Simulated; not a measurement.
# Mg2Si2Ce, HSE06: a self-consistent calculation at fixed positions

Program: an electronic-structure code (development build), plane waves with its own PAW datasets. The cell matches entry 1528260 of the Crystallography Open Database, at 1.003 times its volume per atom.

## Input

Lengths are in Å, energies in eV and positions fractional. Keys for the starting density, mixing and convergence are left out.

```yaml
crystal:
  lattice:
    - [4.254036, 0.0, 0.0]
    - [0.0, 4.254036, 0.0]
    - [0.0, 0.0, 5.770475]
  atoms:
    - { symbol: Mg, position: [0.0, 0.5, 0.5] }
    - { symbol: Mg, position: [0.5, 0.0, 0.5] }
    - { symbol: Si, position: [0.5, 0.5, 0.24] }
    - { symbol: Si, position: [0.5, 0.5, 0.76] }
    - { symbol: Ce, position: [0.0, 0.0, 0.0] }
kpoints:
  mp_grid: { grid: [3, 3, 2], shift: [0, 0, 0] }
magnetization:
  spin_polarized: false
scf:
  occupations: { method: fermi_dirac }
hamiltonian:
  pseudopotentials: { kind: paw }
  xc: hse06
basis:
  ecutwfc: 420
```

## Result

The hybrid ran on the mesh above. Its free energy and density were then corrected to a 4×4×3 mesh, by adding the change that a PBE run showed between the two meshes.

- Free energy: -11700.5321 eV per cell, -2340.1064 eV per atom (its zero depends on the PAW datasets)
- Valence electrons: 40
- k-points at the start of the run: 6
- Spin: not polarised

Electrons near each atom are the smooth valence density's integral over a sphere (radii in Å: Mg 1.40, Si 1.40, Ce 1.40). The spheres may overlap, only waves up to 11 Å⁻¹ are summed, and the values aren't ionic charges.

| Atom | Electrons |
|---|---|
| Mg 1 | 9.21 |
| Mg 2 | 9.21 |
| Si 3 | 3.33 |
| Si 4 | 3.33 |
| Ce 5 | 9.16 |

Long-wave Fourier components of the smooth valence density, as its integral over the cell times exp(-iG·r), in electrons:

| h k l | d, Å | Re | Im |
|---|---|---|---|
| 0 0 1 | 5.771 | -8.44 | 0.00 |
| 0 1 0 | 4.254 | 2.69 | 0.00 |
| 1 0 0 | 4.254 | 2.69 | 0.00 |
| 0 1 1 | 3.424 | 5.29 | 0.00 |
| 0 1 -1 | 3.424 | 5.29 | 0.00 |
| 1 0 1 | 3.424 | 5.29 | 0.00 |
| 1 0 -1 | 3.424 | 5.29 | 0.00 |
| 1 1 0 | 3.008 | -7.68 | 0.00 |
| 1 -1 0 | 3.008 | -7.68 | 0.00 |
| 0 0 2 | 2.885 | 16.0 | 0.00 |
| 1 1 1 | 2.667 | 17.0 | 0.00 |
| 1 1 -1 | 2.667 | 17.0 | 0.00 |
| 1 -1 1 | 2.667 | 17.0 | 0.00 |
| 1 -1 -1 | 2.667 | 17.0 | 0.00 |

This state isn't known to be the ground state.
